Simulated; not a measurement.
# Na5PdO6, r2SCAN: a self-consistent calculation at fixed positions

Program: an electronic-structure code (development build), plane waves with its own PAW datasets. The cell is a known structure type with other elements put in, at an estimated volume. It was generated, and needn't be a real material.

## Input

Lengths are in Å, energies in eV and positions fractional. Keys for the starting density, mixing and convergence are left out.

```yaml
crystal:
  lattice:
    - [2.80713387, 4.30933595, 0.0]
    - [2.80713387, -4.30933595, 0.0]
    - [1.98447354, 0.0, -5.16702762]
  atoms:
    - { symbol: Na, position: [0.6667, 0.3333, 0.0] }
    - { symbol: Na, position: [0.3333, 0.6667, 0.0] }
    - { symbol: Na, position: [0.8263, 0.1737, 0.5] }
    - { symbol: Na, position: [0.1737, 0.8263, 0.5] }
    - { symbol: Na, position: [0.5, 0.5, 0.5] }
    - { symbol: Pd, position: [0.0, 0.0, 0.0] }
    - { symbol: O, position: [0.6552, 0.9306, 0.2129] }
    - { symbol: O, position: [0.0694, 0.3448, 0.7871] }
    - { symbol: O, position: [0.3448, 0.0694, 0.7871] }
    - { symbol: O, position: [0.9306, 0.6552, 0.2129] }
    - { symbol: O, position: [0.7974, 0.7974, 0.7994] }
    - { symbol: O, position: [0.2026, 0.2026, 0.2006] }
kpoints:
  mp_grid: { grid: [4, 4, 4], shift: [0.5, 0.5, 0.5] }
magnetization:
  spin_polarized: false
scf:
  occupations: { method: fermi_dirac }
  lower_state_search: "off"
hamiltonian:
  pseudopotentials: { kind: paw }
  xc: r2scan
basis:
  ecutwfc: 500
```

## Result

- Free energy: -17834.6308 eV per cell, -1486.2192 eV per atom (its zero depends on the PAW datasets)
- Energy extrapolated to zero smearing: -17834.4571 eV per cell
- Valence electrons: 99
- k-points at the start of the run: 20
- Spin: not polarised

Electrons near each atom are the smooth valence density's integral over a sphere (radii in Å: Na 1.40, Pd 1.40, O 0.95). The spheres may overlap, only waves up to 11 Å⁻¹ are summed, and the values aren't ionic charges.

| Atom | Electrons |
|---|---|
| Na 1 | 8.88 |
| Na 2 | 8.88 |
| Na 3 | 8.61 |
| Na 4 | 8.61 |
| Na 5 | 8.70 |
| Pd 6 | 19.79 |
| O 7 | 5.79 |
| O 8 | 5.79 |
| O 9 | 5.79 |
| O 10 | 5.79 |
| O 11 | 5.73 |
| O 12 | 5.73 |

Long-wave Fourier components of the smooth valence density, as its integral over the cell times exp(-iG·r), in electrons:

| h k l | d, Å | Re | Im |
|---|---|---|---|
| 0 0 1 | 5.167 | 15.7 | 0.00 |
| 0 1 0 | 4.478 | 12.8 | 0.00 |
| 1 0 0 | 4.478 | 12.8 | 0.00 |
| 1 -1 0 | 4.309 | 12.5 | 0.00 |
| 0 1 1 | 4.054 | 11.5 | 0.00 |
| 1 0 1 | 4.054 | 11.5 | 0.00 |
| 1 -1 1 | 3.309 | 8.23 | 0.00 |
| 1 -1 -1 | 3.309 | 8.23 | 0.00 |
| 0 1 -1 | 2.964 | 3.64 | 0.00 |
| 1 0 -1 | 2.964 | 3.64 | 0.00 |
| 1 1 1 | 2.772 | 2.42 | 0.00 |
| 1 1 0 | 2.620 | 20.6 | 0.00 |
| 0 1 2 | 2.611 | -1.32 | 0.00 |
| 1 0 2 | 2.611 | -1.32 | 0.00 |

This state isn't known to be the ground state.
